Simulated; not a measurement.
# Si4Cu6La2, PBE: a self-consistent calculation at fixed positions

Program: an electronic-structure code (development build), plane waves with its own PAW datasets. The cell is a known structure type with other elements put in, then strained and with its atoms displaced. It was generated, and needn't be a real material.

## Input

Lengths are in Å, energies in eV and positions fractional. Keys for the starting density, mixing and convergence are left out.

```yaml
crystal:
  lattice:
    - [2.690512, 4.540583, 0.025783]
    - [-2.888771, 4.655048, 0.036529]
    - [-0.013479, 0.045128, 7.191708]
  atoms:
    - { symbol: Si, position: [0.33561, 0.384389, 0.007685] }
    - { symbol: Si, position: [0.677772, 0.65577, 0.515571] }
    - { symbol: Si, position: [0.659282, 0.600261, 0.023286] }
    - { symbol: Si, position: [0.322947, 0.350599, 0.507758] }
    - { symbol: Cu, position: [0.484469, 0.465121, 0.224882] }
    - { symbol: Cu, position: [0.444576, 0.998906, 0.750703] }
    - { symbol: Cu, position: [0.055043, 0.494121, 0.233619] }
    - { symbol: Cu, position: [0.517006, 0.507134, 0.760988] }
    - { symbol: Cu, position: [0.499258, 0.031745, 0.245522] }
    - { symbol: Cu, position: [0.000171, 0.505673, 0.72733] }
    - { symbol: La, position: [0.027354, 0.99458, 0.000956] }
    - { symbol: La, position: [0.023568, 0.982331, 0.509248] }
kpoints:
  mp_grid: { grid: [4, 4, 3], shift: [0.5, 0.5, 0.0] }
magnetization:
  spin_polarized: false
scf:
  occupations: { method: fermi_dirac }
  lower_state_search: "off"
hamiltonian:
  pseudopotentials: { kind: paw }
  xc: pbe
basis:
  ecutwfc: 420
```

## Result

- Free energy: -54793.6403 eV per cell, -4566.1367 eV per atom (its zero depends on the PAW datasets)
- Energy extrapolated to zero smearing: -54793.5586 eV per cell
- Valence electrons: 152
- k-points at the start of the run: 24
- Spin: not polarised

Electrons near each atom are the smooth valence density's integral over a sphere (radii in Å: Si 1.40, Cu 1.40, La 1.40). The spheres may overlap, only waves up to 11 Å⁻¹ are summed, and the values aren't ionic charges.

| Atom | Electrons |
|---|---|
| Si 1 | 4.61 |
| Si 2 | 3.66 |
| Si 3 | 4.03 |
| Si 4 | 3.73 |
| Cu 5 | 19.69 |
| Cu 6 | 18.78 |
| Cu 7 | 19.20 |
| Cu 8 | 19.22 |
| Cu 9 | 18.76 |
| Cu 10 | 19.06 |
| La 11 | 8.38 |
| La 12 | 8.32 |

Long-wave Fourier components of the smooth valence density, as its integral over the cell times exp(-iG·r), in electrons:

| h k l | d, Å | Re | Im |
|---|---|---|---|
| 0 0 1 | 7.191 | 3.98 | 0.42 |
| 0 1 0 | 4.858 | -26.2 | -5.27 |
| 1 0 0 | 4.680 | -24.4 | -13.7 |
| 1 1 0 | 4.595 | -21.6 | 4.61 |
| 0 1 1 | 4.044 | -12.0 | -1.10 |
| 0 1 -1 | 4.007 | 5.47 | -1.75 |
| 1 0 1 | 3.929 | -8.39 | 1.16 |
| 1 0 -1 | 3.916 | -2.13 | -2.98 |
| 1 1 1 | 3.895 | 25.4 | 1.45 |
| 1 1 -1 | 3.849 | -15.2 | -0.54 |
| 0 0 2 | 3.596 | -75.0 | -13.0 |
| 0 1 2 | 2.904 | 30.8 | 14.3 |
| 0 1 -2 | 2.877 | 32.5 | -3.18 |
| 1 0 2 | 2.857 | 32.3 | 4.49 |

This state isn't known to be the ground state.
